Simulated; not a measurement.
# Ga4Ni2Y2, PBE: a self-consistent calculation at fixed positions

Program: an electronic-structure code (development build), plane waves with its own PAW datasets. The cell is strained, with displaced atoms. It was generated, and needn't be a real material.

## Input

Lengths are in Å, energies in eV and positions fractional. Keys for the starting density, mixing and convergence are left out.

```yaml
crystal:
  lattice:
    - [4.159944, 0.01646, 0.004639]
    - [2.059949, -4.995584, -0.0061]
    - [-0.007434, -0.011091, -6.522156]
  atoms:
    - { symbol: Ga, position: [0.313535, 0.270766, 0.921843] }
    - { symbol: Ga, position: [0.593548, 0.74598, 0.480731] }
    - { symbol: Ga, position: [0.617806, 0.695058, 0.05163] }
    - { symbol: Ga, position: [0.353615, 0.274272, 0.567439] }
    - { symbol: Ni, position: [0.802417, 0.430465, 0.745019] }
    - { symbol: Ni, position: [0.206301, 0.545515, 0.231674] }
    - { symbol: "Y", position: [0.037511, 0.863337, 0.751254] }
    - { symbol: "Y", position: [0.992932, 0.106046, 0.281039] }
kpoints:
  mp_grid: { grid: [5, 4, 3], shift: [0.0, 0.5, 0.0] }
magnetization:
  spin_polarized: false
scf:
  occupations: { method: fermi_dirac }
  lower_state_search: "off"
hamiltonian:
  pseudopotentials: { kind: paw }
  xc: pbe
basis:
  ecutwfc: 420
```

## Result

- Free energy: -34512.7216 eV per cell, -4314.0902 eV per atom (its zero depends on the PAW datasets)
- Energy extrapolated to zero smearing: -34512.6644 eV per cell
- Valence electrons: 110
- k-points at the start of the run: 30
- Spin: not polarised

Electrons near each atom are the smooth valence density's integral over a sphere (radii in Å: Ga 1.40, Ni 1.38, Y 1.40). The spheres may overlap, only waves up to 11 Å⁻¹ are summed, and the values aren't ionic charges.

| Atom | Electrons |
|---|---|
| Ga 1 | 12.36 |
| Ga 2 | 12.27 |
| Ga 3 | 12.20 |
| Ga 4 | 12.44 |
| Ni 5 | 17.96 |
| Ni 6 | 17.70 |
| Y 7 | 9.05 |
| Y 8 | 8.92 |

Long-wave Fourier components of the smooth valence density, as its integral over the cell times exp(-iG·r), in electrons:

| h k l | d, Å | Re | Im |
|---|---|---|---|
| 0 0 1 | 6.522 | -1.18 | 5.56 |
| 0 1 0 | 5.004 | -25.8 | -1.58 |
| 0 1 1 | 3.976 | 9.59 | 0.59 |
| 0 1 -1 | 3.963 | -19.8 | 1.04 |
| 1 0 0 | 3.852 | -4.05 | -6.59 |
| 1 1 0 | 3.830 | -12.7 | -5.50 |
| 1 0 -1 | 3.322 | 18.0 | -1.88 |
| 1 0 1 | 3.312 | -13.2 | -2.21 |
| 1 1 -1 | 3.304 | -13.3 | 3.81 |
| 1 1 1 | 3.302 | 12.2 | -2.95 |
| 0 0 2 | 3.261 | -10.7 | -4.53 |
| 0 1 2 | 2.736 | 18.5 | 12.3 |
| 0 1 -2 | 2.728 | 8.30 | -1.33 |
| 1 -1 0 | 2.613 | 17.5 | 5.05 |

This state isn't known to be the ground state.
